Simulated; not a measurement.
# O6Cr2, PBE: a self-consistent calculation at fixed positions

Program: an electronic-structure code (development build), plane waves with its own PAW datasets. The cell is strained, with displaced atoms. It was generated, and needn't be a real material.

## Input

Lengths are in Å, energies in eV and positions fractional. Keys for the starting density, mixing and convergence are left out.

```yaml
crystal:
  lattice:
    - [2.51725726, 4.40064084, 0.10677533]
    - [2.44445319, -4.3598954, -0.05935061]
    - [-0.05687203, -0.11149483, -5.82282003]
  atoms:
    - { symbol: O, position: [0.13555914, 0.47390073, 0.76285275] }
    - { symbol: O, position: [0.44245406, 0.13905526, 0.25575953] }
    - { symbol: Cr, position: [0.91709416, 0.08048494, 0.75901731] }
    - { symbol: Cr, position: [0.11009301, 0.9103142, 0.2382459] }
    - { symbol: O, position: [0.88383316, 0.89057242, 0.9903988] }
    - { symbol: O, position: [0.87604615, 0.8752678, 0.48859344] }
    - { symbol: O, position: [0.64058669, 0.18379832, 0.74654834] }
    - { symbol: O, position: [0.17894882, 0.68689929, 0.25257657] }
kpoints:
  mp_grid: { grid: [4, 4, 3], shift: [0.0, 0.0, 0.0] }
magnetization:
  spin_polarized: false
scf:
  occupations: { method: fermi_dirac }
  lower_state_search: "off"
hamiltonian:
  pseudopotentials: { kind: paw }
  xc: pbe
basis:
  ecutwfc: 420
```

## Result

- Free energy: -10152.0615 eV per cell, -1269.0077 eV per atom (its zero depends on the PAW datasets)
- Energy extrapolated to zero smearing: -10152.0444 eV per cell
- Valence electrons: 64
- k-points at the start of the run: 26
- Spin: not polarised

Electrons near each atom are the smooth valence density's integral over a sphere (radii in Å: O 0.95, Cr 1.40). The spheres may overlap, only waves up to 11 Å⁻¹ are summed, and the values aren't ionic charges.

| Atom | Electrons |
|---|---|
| O 1 | 5.52 |
| O 2 | 5.88 |
| Cr 3 | 15.92 |
| Cr 4 | 18.22 |
| O 5 | 5.88 |
| O 6 | 5.62 |
| O 7 | 5.48 |
| O 8 | 6.34 |

Long-wave Fourier components of the smooth valence density, as its integral over the cell times exp(-iG·r), in electrons:

| h k l | d, Å | Re | Im |
|---|---|---|---|
| 0 0 1 | 5.819 | 1.54 | 0.08 |
| 1 -1 0 | 4.378 | 4.92 | -2.98 |
| 1 0 0 | 4.346 | 23.0 | -0.71 |
| 0 1 0 | 4.287 | 24.8 | 2.70 |
| 1 -1 -1 | 3.563 | 26.4 | -0.59 |
| 1 0 -1 | 3.542 | 19.2 | -4.12 |
| 0 1 1 | 3.455 | 16.9 | -3.95 |
| 0 1 -1 | 3.448 | -15.1 | 3.64 |
| 1 -1 1 | 3.436 | -24.9 | 1.69 |
| 1 0 1 | 3.424 | -15.6 | 2.82 |
| 0 0 2 | 2.909 | -26.3 | 1.84 |
| 2 -1 0 | 2.533 | 4.99 | 14.6 |
| 1 -2 0 | 2.498 | 8.05 | -11.7 |
| 1 1 0 | 2.480 | 14.6 | 17.2 |

This state isn't known to be the ground state.
